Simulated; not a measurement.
# O2SNd2, PBE with spin-orbit coupling: a self-consistent calculation at fixed positions

Program: an electronic-structure code (development build), plane waves with its own PAW datasets. The cell matches entry 4124662 of the Crystallography Open Database, at 1.045 times its volume per atom.

## Input

Lengths are in Å, energies in eV and positions fractional. Keys for the starting density, mixing and convergence are left out.

```yaml
crystal:
  lattice:
    - [4.004781, 0.0, 0.0]
    - [-2.002391, 3.468246, 0.0]
    - [0.0, 0.0, 6.891147]
  atoms:
    - { symbol: O, position: [0.3333, 0.6667, 0.64] }
    - { symbol: O, position: [0.6667, 0.3333, 0.36] }
    - { symbol: S, position: [0.0, 0.0, 0.0] }
    - { symbol: Nd, position: [0.3333, 0.6667, 0.29], spin: 3, spin_axis: [-0.29014, -0.57304, 0.76645] }
    - { symbol: Nd, position: [0.6667, 0.3333, 0.71], spin: 3, spin_axis: [-0.29014, -0.57304, 0.76645] }
kpoints:
  mp_grid: { grid: [5, 5, 3], shift: [0.0, 0.0, 0.0] }
magnetization:
  noncollinear: true
  spin_orbit: true
scf:
  occupations: { method: fermi_dirac }
hamiltonian:
  pseudopotentials: { kind: paw_fr }
  xc: pbe
basis:
  ecutwfc: 420
```

## Result

- Free energy: -16723.2721 eV per cell, -3344.6544 eV per atom (its zero depends on the PAW datasets)
- Energy extrapolated to zero smearing: -16723.2295 eV per cell
- Valence electrons: 46
- k-points at the start of the run: 38
- Spin: spinor wavefunctions
- Total spin moment of the cell: about (-0.2, 0.5, 5.7) μB

Electrons near each atom are the smooth valence density's integral over a sphere (radii in Å: O 0.95, S 1.32, Nd 1.40). The spheres may overlap, only waves up to 11 Å⁻¹ are summed, and the values aren't ionic charges. The spin moments are the program's own, under a smooth weight round each atom that overlaps its neighbours', so an atom can show some of a neighbour's spin and they needn't add up to the total.

| Atom | Electrons | Spin moment (x, y, z), μB |
|---|---|---|
| O 1 | 5.67 | 0.00, 0.00, 0.04 |
| O 2 | 5.67 | 0.00, 0.00, 0.04 |
| S 3 | 5.33 | 0.00, 0.00, -0.04 |
| Nd 4 | 11.53 | -0.10, 0.24, 2.70 |
| Nd 5 | 11.53 | -0.10, 0.24, 2.70 |

Long-wave Fourier components of the smooth valence density, as its integral over the cell times exp(-iG·r), in electrons:

| h k l | d, Å | Re | Im |
|---|---|---|---|
| 0 0 1 | 6.891 | -7.86 | 0.00 |
| 0 1 0 | 3.468 | -9.40 | 0.00 |
| 1 -1 0 | 3.468 | -9.41 | 0.00 |
| 1 0 0 | 3.468 | -9.40 | 0.00 |
| 0 0 2 | 3.446 | -11.9 | 0.00 |
| 0 1 1 | 3.098 | 12.8 | 0.00 |
| 0 1 -1 | 3.098 | 2.33 | 0.00 |
| 1 -1 1 | 3.098 | 12.8 | 0.00 |
| 1 -1 -1 | 3.098 | 2.34 | 0.00 |
| 1 0 1 | 3.098 | 2.33 | 0.00 |
| 1 0 -1 | 3.098 | 12.8 | 0.00 |
| 0 1 2 | 2.444 | 9.07 | 0.00 |
| 0 1 -2 | 2.444 | 4.18 | 0.00 |
| 1 -1 2 | 2.444 | 9.08 | 0.00 |

This state isn't known to be the ground state. An open f shell has many self-consistent states, and a run often ends in a higher one.
